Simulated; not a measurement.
# B4Mo4Co4, a composed functional: a self-consistent calculation at fixed positions

Program: an electronic-structure code (development build), plane waves with its own PAW datasets. The cell is strained, with displaced atoms. It was generated, and needn't be a real material.

## Input

Lengths are in Å, energies in eV and positions fractional. Keys for the starting density, mixing and convergence are left out.

```yaml
crystal:
  lattice:
    - [5.780228, -0.040895, -0.038783]
    - [-0.023054, 3.302225, -0.01046]
    - [-0.044715, -0.021393, 6.712633]
  atoms:
    - { symbol: B, position: [0.761728, 0.192313, 0.583997] }
    - { symbol: B, position: [0.71154, 0.697837, 0.087672] }
    - { symbol: B, position: [0.298294, 0.257641, 0.908582] }
    - { symbol: B, position: [0.223145, 0.738624, 0.406103] }
    - { symbol: Mo, position: [0.003507, 0.251631, 0.183713] }
    - { symbol: Mo, position: [0.464271, 0.640953, 0.64729] }
    - { symbol: Mo, position: [0.522707, 0.311219, 0.332543] }
    - { symbol: Mo, position: [0.952803, 0.800205, 0.839822] }
    - { symbol: Co, position: [0.139834, 0.319487, 0.545719] }
    - { symbol: Co, position: [0.386535, 0.67201, 0.039451] }
    - { symbol: Co, position: [0.683578, 0.220018, 0.943403] }
    - { symbol: Co, position: [0.863969, 0.734947, 0.402421] }
kpoints:
  mp_grid: { grid: [3, 5, 3], shift: [0.5, 0.5, 0.0] }
magnetization:
  spin_polarized: false
scf:
  occupations: { method: gaussian, width: 0.0398 }
  lower_state_search: "off"
hamiltonian:
  pseudopotentials: { kind: paw }
  xc: { exchange: slater, correlation: pbe }
basis:
  ecutwfc: 420
```

## Result

- Free energy: -39906.1768 eV per cell, -3325.5147 eV per atom (its zero depends on the PAW datasets)
- Energy extrapolated to zero smearing: -39906.1735 eV per cell
- Valence electrons: 136
- k-points at the start of the run: 23
- Spin: not polarised

Electrons near each atom are the smooth valence density's integral over a sphere (radii in Å: B 1.15, Mo 1.40, Co 1.39). The spheres may overlap, only waves up to 11 Å⁻¹ are summed, and the values aren't ionic charges.

| Atom | Electrons |
|---|---|
| B 1 | 2.95 |
| B 2 | 3.53 |
| B 3 | 3.24 |
| B 4 | 3.40 |
| Mo 5 | 12.92 |
| Mo 6 | 13.08 |
| Mo 7 | 13.07 |
| Mo 8 | 12.83 |
| Co 9 | 17.83 |
| Co 10 | 17.81 |
| Co 11 | 17.99 |
| Co 12 | 17.77 |

Long-wave Fourier components of the smooth valence density, as the integral over the cell of the density times exp(-iG·r), in electrons:

| h k l | d, Å | Re | Im |
|---|---|---|---|
| 0 0 1 | 6.712 | 0.14 | -4.81 |
| 1 0 0 | 5.779 | 1.23 | 6.10 |
| 1 0 -1 | 4.409 | -16.6 | 9.93 |
| 1 0 1 | 4.351 | -10.9 | 4.53 |
| 0 0 2 | 3.356 | 24.3 | 8.33 |
| 0 1 0 | 3.302 | -16.9 | -1.79 |
| 0 1 -1 | 2.970 | 11.0 | -2.10 |
| 0 1 1 | 2.955 | 3.72 | 3.19 |
| 1 0 -2 | 2.919 | 20.1 | -10.3 |
| 2 0 0 | 2.890 | 12.0 | 8.03 |
| 1 0 2 | 2.885 | -30.3 | 2.06 |
| 1 -1 0 | 2.885 | 8.58 | 12.3 |
| 1 1 0 | 2.850 | 9.28 | 8.94 |
| 2 0 -1 | 2.667 | -10.9 | 11.1 |

This state isn't known to be the ground state. Spin polarisation was switched off, and a magnetic state may lie much lower.
